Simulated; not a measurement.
# Bi2Ni2O9CP2, PBE +U: a self-consistent calculation at fixed positions

Program: an electronic-structure code (development build), plane waves with its own PAW datasets. The cell is a crystal's, with a point defect. It was generated, and needn't be a real material.

## Input

Lengths are in Å, energies in eV and positions fractional. Keys for the starting density, mixing and convergence are left out.

```yaml
crystal:
  lattice:
    - [3.812859, 5.568277, -0.001235]
    - [-3.548776, 5.520975, -0.057548]
    - [-1.779749, -0.583986, 4.863652]
  atoms:
    - { symbol: Bi, position: [0.957706, 0.287367, 0.896383] }
    - { symbol: Bi, position: [0.029635, 0.726425, 0.097482] }
    - { symbol: Ni, position: [0.736781, 0.136258, 0.303521], spin: 2.0 }
    - { symbol: Ni, position: [0.274873, 0.849597, 0.695791], spin: 2.0 }
    - { symbol: O, position: [0.930569, 0.996572, 0.733965] }
    - { symbol: C, position: [0.075451, 0.001622, 0.266657] }
    - { symbol: P, position: [0.38988, 0.317261, 0.658117] }
    - { symbol: P, position: [0.611016, 0.671571, 0.338238] }
    - { symbol: O, position: [0.210972, 0.553751, 0.598782] }
    - { symbol: O, position: [0.781299, 0.434252, 0.408923] }
    - { symbol: O, position: [0.308527, 0.13393, 0.756637] }
    - { symbol: O, position: [0.682837, 0.851092, 0.238065] }
    - { symbol: O, position: [0.460898, 0.255797, 0.397645] }
    - { symbol: O, position: [0.558213, 0.734799, 0.605967] }
    - { symbol: O, position: [0.617666, 0.278731, 0.893194] }
    - { symbol: O, position: [0.382737, 0.72959, 0.083064] }
kpoints:
  mp_grid: { grid: [3, 3, 4], shift: [0.0, 0.0, 0.0] }
magnetization:
  spin_polarized: true
scf:
  occupations: { method: tetrahedron }
  lower_state_search: "off"
hamiltonian:
  pseudopotentials: { kind: paw }
  xc: pbe
  hubbard:
    projectors: all-electron-ortho-atomic
    sites: [{ species: Ni, l: d, u_eff: 6.09 }]
total_charge: 1
basis:
  ecutwfc: 420
```

## Result

- Free energy: -43342.3000 eV per cell, -2708.8938 eV per atom (its zero depends on the PAW datasets)
- Valence electrons: 133
- k-points at the start of the run: 19
- Spin: collinear
- Total spin moment of the cell: about 2.0 μB

Electrons near each atom are the smooth valence density's integral over a sphere (radii in Å: Bi 1.40, Ni 1.38, O 0.95, C 1.06, P 1.39). The spheres may overlap, only waves up to 11 Å⁻¹ are summed, and the values aren't ionic charges. The spin moments are the program's own, from other spheres that don't overlap.

| Atom | Electrons | Spin moment, μB |
|---|---|---|
| Bi 1 | 12.62 | -0.01 |
| Bi 2 | 12.67 | -0.01 |
| Ni 3 | 17.49 | 1.58 |
| Ni 4 | 17.64 | 1.55 |
| O 5 | 5.60 | -0.09 |
| C 6 | 3.52 | -0.80 |
| P 7 | 9.14 | 0.00 |
| P 8 | 9.52 | 0.00 |
| O 9 | 5.92 | 0.01 |
| O 10 | 5.95 | 0.00 |
| O 11 | 5.78 | 0.00 |
| O 12 | 5.85 | 0.01 |
| O 13 | 5.80 | 0.01 |
| O 14 | 5.80 | -0.01 |
| O 15 | 5.85 | 0.00 |
| O 16 | 5.83 | -0.03 |

Long-wave Fourier components of the smooth valence density, as its integral over the cell times exp(-iG·r), in electrons:

| h k l | d, Å | Re | Im |
|---|---|---|---|
| 0 1 0 | 5.901 | 15.9 | 1.06 |
| 1 0 0 | 5.835 | 1.41 | 2.46 |
| 1 1 0 | 5.502 | 26.9 | 0.20 |
| 0 0 1 | 4.874 | -4.70 | 3.42 |
| 1 0 -1 | 4.605 | -16.1 | -1.36 |
| 0 1 1 | 4.241 | -2.69 | 1.53 |
| 1 1 -1 | 3.892 | -23.5 | -2.67 |
| 1 -1 0 | 3.468 | -23.6 | 1.52 |
| 1 1 1 | 3.446 | 22.6 | 1.82 |
| 1 -1 -1 | 3.416 | -8.50 | -0.53 |
| 0 1 -1 | 3.409 | 1.64 | 0.52 |
| 1 2 0 | 3.260 | 22.3 | 1.71 |
| 1 0 1 | 3.231 | 45.5 | 0.94 |
| 2 1 0 | 3.226 | -4.53 | 3.18 |

This state isn't known to be the ground state.
